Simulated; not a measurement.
# Ni2P2Tm, BLYP: a self-consistent calculation at fixed positions

Program: an electronic-structure code (development build), plane waves with its own PAW datasets. The cell is strained, with displaced atoms. It was generated, and needn't be a real material.

## Input

Lengths are in Å, energies in eV and positions fractional. Keys for the starting density, mixing and convergence are left out.

```yaml
crystal:
  lattice:
    - [-0.01123, 3.821434, -0.035913]
    - [3.895498, -0.01123, -0.009396]
    - [1.953575, 1.94883, -4.753943]
  atoms:
    - { symbol: Ni, position: [0.761618, 0.236728, 0.501593] }
    - { symbol: Ni, position: [0.233833, 0.765676, 0.502389] }
    - { symbol: P, position: [0.341884, 0.365027, 0.272237] }
    - { symbol: P, position: [0.623471, 0.616378, 0.751614] }
    - { symbol: Tm, position: [0.982809, 0.996993, 0.006825] }
kpoints:
  mp_grid: { grid: [5, 5, 4], shift: [0.0, 0.5, 0.0] }
magnetization:
  spin_polarized: false
scf:
  occupations: { method: fermi_dirac, width: 0.027 }
  lower_state_search: "off"
hamiltonian:
  pseudopotentials: { kind: paw }
  xc: blyp
basis:
  ecutwfc: 420
```

## Result

- Free energy: -26153.9221 eV per cell, -5230.7844 eV per atom (its zero depends on the PAW datasets)
- Energy extrapolated to zero smearing: -26153.8994 eV per cell
- Valence electrons: 69
- k-points at the start of the run: 51
- Spin: not polarised

Electrons near each atom are the smooth valence density's integral over a sphere (radii in Å: Ni 1.38, P 1.39, Tm 1.40). The spheres may overlap, only waves up to 11 Å⁻¹ are summed, and the values aren't ionic charges.

| Atom | Electrons |
|---|---|
| Ni 1 | 18.35 |
| Ni 2 | 18.32 |
| P 3 | 5.20 |
| P 4 | 5.00 |
| Tm 5 | 21.03 |

Long-wave Fourier components of the smooth valence density, as its integral over the cell times exp(-iG·r), in electrons:

| h k l | d, Å | Re | Im |
|---|---|---|---|
| 0 0 1 | 4.731 | -13.1 | -0.40 |
| 0 1 1 | 3.608 | 11.3 | -0.31 |
| 0 1 0 | 3.596 | 16.6 | 0.10 |
| 1 0 1 | 3.566 | 11.2 | 1.00 |
| 1 0 0 | 3.520 | 16.6 | 1.56 |
| 1 -1 0 | 2.736 | -7.94 | 0.92 |
| 1 1 1 | 2.720 | -8.38 | 1.68 |
| 0 1 2 | 2.457 | 17.9 | -1.16 |
| 1 0 2 | 2.455 | 17.4 | 0.22 |
| 0 1 -1 | 2.445 | 13.2 | 1.06 |
| 1 0 -1 | 2.410 | 12.9 | 2.29 |
| 1 -1 1 | 2.378 | 37.1 | 0.84 |
| 1 1 2 | 2.375 | 37.3 | 0.10 |
| 0 0 2 | 2.365 | 35.3 | -1.44 |

This state isn't known to be the ground state.
